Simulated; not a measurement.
# CrO3Sr, r2SCAN: a self-consistent calculation at fixed positions

Program: an electronic-structure code (development build), plane waves with its own PAW datasets. The cell is a known structure type with other elements put in, at an estimated volume. It was generated, and needn't be a real material.

## Input

Lengths are in Å, energies in eV and positions fractional. Keys for the starting density, mixing and convergence are left out.

```yaml
crystal:
  lattice:
    - [3.76839874, 0.0, 0.0]
    - [0.0, 3.76839874, 0.0]
    - [0.0, 0.0, 3.76839874]
  atoms:
    - { symbol: Cr, position: [0.0, 0.0, 0.0], spin: 2.0 }
    - { symbol: O, position: [0.5, 0.0, 0.0] }
    - { symbol: O, position: [0.0, 0.5, 0.0] }
    - { symbol: O, position: [0.0, 0.0, 0.5] }
    - { symbol: Sr, position: [0.5, 0.5, 0.5] }
kpoints:
  mp_grid: { grid: [5, 5, 5], shift: [0.0, 0.0, 0.0] }
magnetization:
  spin_polarized: true
scf:
  occupations: { method: fermi_dirac }
hamiltonian:
  pseudopotentials: { kind: paw }
  xc: r2scan
basis:
  ecutwfc: 500
```

## Result

- Free energy: -8649.0807 eV per cell, -1729.8161 eV per atom (its zero depends on the PAW datasets)
- Energy extrapolated to zero smearing: -8649.0235 eV per cell
- Valence electrons: 42
- k-points at the start of the run: 10
- Spin: collinear
- Total spin moment of the cell: about 2.0 μB

Electrons near each atom are the smooth valence density's integral over a sphere (radii in Å: Cr 1.40, O 0.95, Sr 1.40). The spheres may overlap, only waves up to 11 Å⁻¹ are summed, and the values aren't ionic charges. The spin moments are the program's own, from other spheres that don't overlap.

| Atom | Electrons | Spin moment, μB |
|---|---|---|
| Cr 1 | 14.95 | 1.65 |
| O 2 | 5.80 | 0.00 |
| O 3 | 5.80 | 0.00 |
| O 4 | 5.80 | 0.00 |
| Sr 5 | 8.13 | 0.00 |

Long-wave Fourier components of the smooth valence density, as its integral over the cell times exp(-iG·r), in electrons:

| h k l | d, Å | Re | Im |
|---|---|---|---|
| 0 0 1 | 3.768 | 9.60 | 0.00 |
| 0 1 0 | 3.768 | 9.60 | 0.00 |
| 1 0 0 | 3.768 | 9.60 | 0.00 |
| 0 1 1 | 2.665 | 8.27 | 0.00 |
| 0 1 -1 | 2.665 | 8.27 | 0.00 |
| 1 0 1 | 2.665 | 8.27 | 0.00 |
| 1 0 -1 | 2.665 | 8.27 | 0.00 |
| 1 1 0 | 2.665 | 8.27 | 0.00 |
| 1 -1 0 | 2.665 | 8.27 | 0.00 |
| 1 1 1 | 2.176 | -5.89 | 0.00 |
| 1 1 -1 | 2.176 | -5.89 | 0.00 |
| 1 -1 1 | 2.176 | -5.89 | 0.00 |
| 1 -1 -1 | 2.176 | -5.89 | 0.00 |
| 0 0 2 | 1.884 | 16.4 | 0.00 |

This state isn't known to be the ground state.
